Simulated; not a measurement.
# Pr4Co4Si2C2, r2SCAN: a self-consistent calculation at fixed positions

Program: an electronic-structure code (development build), plane waves with its own PAW datasets. The cell is a slab in vacuum. It was generated, and needn't be a real material.

## Input

Lengths are in Å, energies in eV and positions fractional. Keys for the starting density, mixing and convergence are left out.

```yaml
crystal:
  lattice:
    - [3.914809, 0.0, 0.0]
    - [-1.871743, -5.308154, 0.0]
    - [0.0, 0.0, 18.641472]
  atoms:
    - { symbol: Pr, position: [0.044388, 0.012648, 0.207071] }
    - { symbol: Pr, position: [0.383782, 0.651811, 0.468558] }
    - { symbol: Pr, position: [0.326068, 0.539394, 0.106301] }
    - { symbol: Pr, position: [0.624334, 0.175328, 0.365916] }
    - { symbol: Co, position: [0.779279, 0.455223, 0.233616] }
    - { symbol: Co, position: [0.08753, 0.093401, 0.493338] }
    - { symbol: Co, position: [0.597913, 0.090784, 0.078139] }
    - { symbol: Co, position: [0.897376, 0.711516, 0.339825] }
    - { symbol: Si, position: [0.023134, 0.95624, 0.025951] }
    - { symbol: Si, position: [0.326926, 0.58487, 0.285829] }
    - { symbol: C, position: [0.689758, 0.273842, 0.155615] }
    - { symbol: C, position: [0.993099, 0.902471, 0.417847] }
kpoints:
  mp_grid: { grid: [5, 4, 1], shift: [0.5, 0.5, 0.0] }
magnetization:
  spin_polarized: false
scf:
  occupations: { method: fermi_dirac }
  lower_state_search: standard
hamiltonian:
  pseudopotentials: { kind: paw }
  xc: r2scan
basis:
  ecutwfc: 500
```

## Result

- Free energy: -50097.4431 eV per cell, -4174.7869 eV per atom (its zero depends on the PAW datasets)
- Energy extrapolated to zero smearing: -50096.7334 eV per cell
- Valence electrons: 136
- k-points at the start of the run: 10
- Spin: not polarised

Electrons near each atom are the smooth valence density's integral over a sphere (radii in Å: Pr 1.40, Co 1.39, Si 1.40, C 1.06). The spheres may overlap, only waves up to 11 Å⁻¹ are summed, and the values aren't ionic charges.

| Atom | Electrons |
|---|---|
| Pr 1 | 10.48 |
| Pr 2 | 10.45 |
| Pr 3 | 10.42 |
| Pr 4 | 10.47 |
| Co 5 | 17.55 |
| Co 6 | 16.85 |
| Co 7 | 17.29 |
| Co 8 | 17.46 |
| Si 9 | 3.18 |
| Si 10 | 3.69 |
| C 11 | 4.15 |
| C 12 | 4.11 |

Long-wave Fourier components of the smooth valence density, as its integral over the cell times exp(-iG·r), in electrons:

| h k l | d, Å | Re | Im |
|---|---|---|---|
| 0 0 1 | 18.642 | -15.0 | -81.2 |
| 0 0 2 | 9.321 | 5.16 | -1.77 |
| 0 0 3 | 6.214 | -14.2 | -22.0 |
| 0 1 0 | 5.308 | 9.01 | -4.71 |
| 0 1 1 | 5.105 | -3.08 | -4.12 |
| 0 1 -1 | 5.105 | -2.48 | -17.1 |
| 0 0 4 | 4.660 | 6.54 | -6.76 |
| 0 1 2 | 4.613 | 7.82 | -7.57 |
| 0 1 -2 | 4.613 | 44.1 | -1.73 |
| 0 1 3 | 4.036 | -5.53 | -3.33 |
| 0 1 -3 | 4.036 | -3.96 | 33.0 |
| 0 0 5 | 3.728 | -20.1 | -11.4 |
| 1 0 0 | 3.692 | 9.89 | 15.9 |
| 1 -1 0 | 3.654 | 1.44 | -15.7 |

This state isn't known to be the ground state.
